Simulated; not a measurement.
# LiBiF6Ag2SnKO4, a composed functional: a self-consistent calculation at fixed positions

Program: an electronic-structure code (development build), plane waves with its own PAW datasets. The cell is a stack of two films. It was generated, and needn't be a real material.

## Input

Lengths are in Å, energies in eV and positions fractional. Keys for the starting density, mixing and convergence are left out.

```yaml
crystal:
  lattice:
    - [5.301638, -0.139432, -0.013592]
    - [-2.298224, -4.962308, -0.035608]
    - [-0.025237, 0.083867, 10.199249]
  atoms:
    - { symbol: Li, position: [0.17701, 0.995153, 0.326846] }
    - { symbol: Bi, position: [0.517092, 0.654341, 0.10904] }
    - { symbol: F, position: [0.327683, 0.840195, 0.119808] }
    - { symbol: F, position: [0.873372, 0.980573, 0.037937] }
    - { symbol: F, position: [0.690842, 0.791681, 0.265256] }
    - { symbol: F, position: [0.693603, 0.433971, 0.09772] }
    - { symbol: F, position: [0.200069, 0.369125, 0.194761] }
    - { symbol: F, position: [0.716397, 0.204702, 0.380045] }
    - { symbol: Ag, position: [0.217874, 0.647161, 0.770973] }
    - { symbol: Ag, position: [0.904894, 0.9293, 0.508716] }
    - { symbol: Sn, position: [0.894061, 0.993071, 0.865495] }
    - { symbol: K, position: [0.560075, 0.24695, 0.625839] }
    - { symbol: O, position: [0.03678, 0.173773, 0.728304] }
    - { symbol: O, position: [0.449915, 0.74359, 0.540673] }
    - { symbol: O, position: [0.547305, 0.937113, 0.895835] }
    - { symbol: O, position: [0.862195, 0.675881, 0.860463] }
kpoints:
  mp_grid: { grid: [4, 4, 2], shift: [0.0, 0.5, 0.5] }
magnetization:
  spin_polarized: false
scf:
  occupations: { method: fermi_dirac }
  lower_state_search: "off"
hamiltonian:
  pseudopotentials: { kind: paw }
  xc: { exchange: { slater: 0.58, pbe: 0.42 }, correlation: pbe }
basis:
  ecutwfc: 420
```

## Result

- Free energy: -41707.6790 eV per cell, -2606.7299 eV per atom (its zero depends on the PAW datasets)
- Energy extrapolated to zero smearing: -41707.5462 eV per cell
- Valence electrons: 145
- k-points at the start of the run: 16
- Spin: not polarised

Electrons near each atom are the smooth valence density's integral over a sphere (radii in Å: Li 1.40, Bi 1.40, F 0.96, Ag 1.40, Sn 1.40, K 1.40, O 0.95). The spheres may overlap, only waves up to 11 Å⁻¹ are summed, and the values aren't ionic charges.

| Atom | Electrons |
|---|---|
| Li 1 | 2.43 |
| Bi 2 | 14.48 |
| F 3 | 6.91 |
| F 4 | 6.87 |
| F 5 | 6.79 |
| F 6 | 6.76 |
| F 7 | 6.68 |
| F 8 | 6.56 |
| Ag 9 | 17.90 |
| Ag 10 | 17.82 |
| Sn 11 | 14.97 |
| K 12 | 7.85 |
| O 13 | 5.73 |
| O 14 | 5.30 |
| O 15 | 5.71 |
| O 16 | 5.82 |

Long-wave Fourier components of the smooth valence density, as its integral over the cell times exp(-iG·r), in electrons:

| h k l | d, Å | Re | Im |
|---|---|---|---|
| 0 0 1 | 10.198 | 12.3 | 10.8 |
| 0 0 2 | 5.099 | -2.66 | -8.04 |
| 0 1 0 | 5.021 | 19.7 | 29.0 |
| 1 0 0 | 4.869 | 4.39 | 15.9 |
| 0 1 -1 | 4.534 | -6.32 | 6.19 |
| 1 -1 0 | 4.498 | 14.9 | 29.6 |
| 0 1 1 | 4.475 | -15.4 | 17.4 |
| 1 0 -1 | 4.413 | -16.3 | -20.9 |
| 1 0 1 | 4.375 | 3.17 | 15.4 |
| 1 -1 1 | 4.122 | -1.71 | -4.37 |
| 1 -1 -1 | 4.109 | 0.07 | 18.0 |
| 0 1 -2 | 3.607 | 23.5 | -14.9 |
| 0 1 2 | 3.549 | 20.6 | 19.8 |
| 1 0 -2 | 3.542 | 10.0 | 4.60 |

This state isn't known to be the ground state.
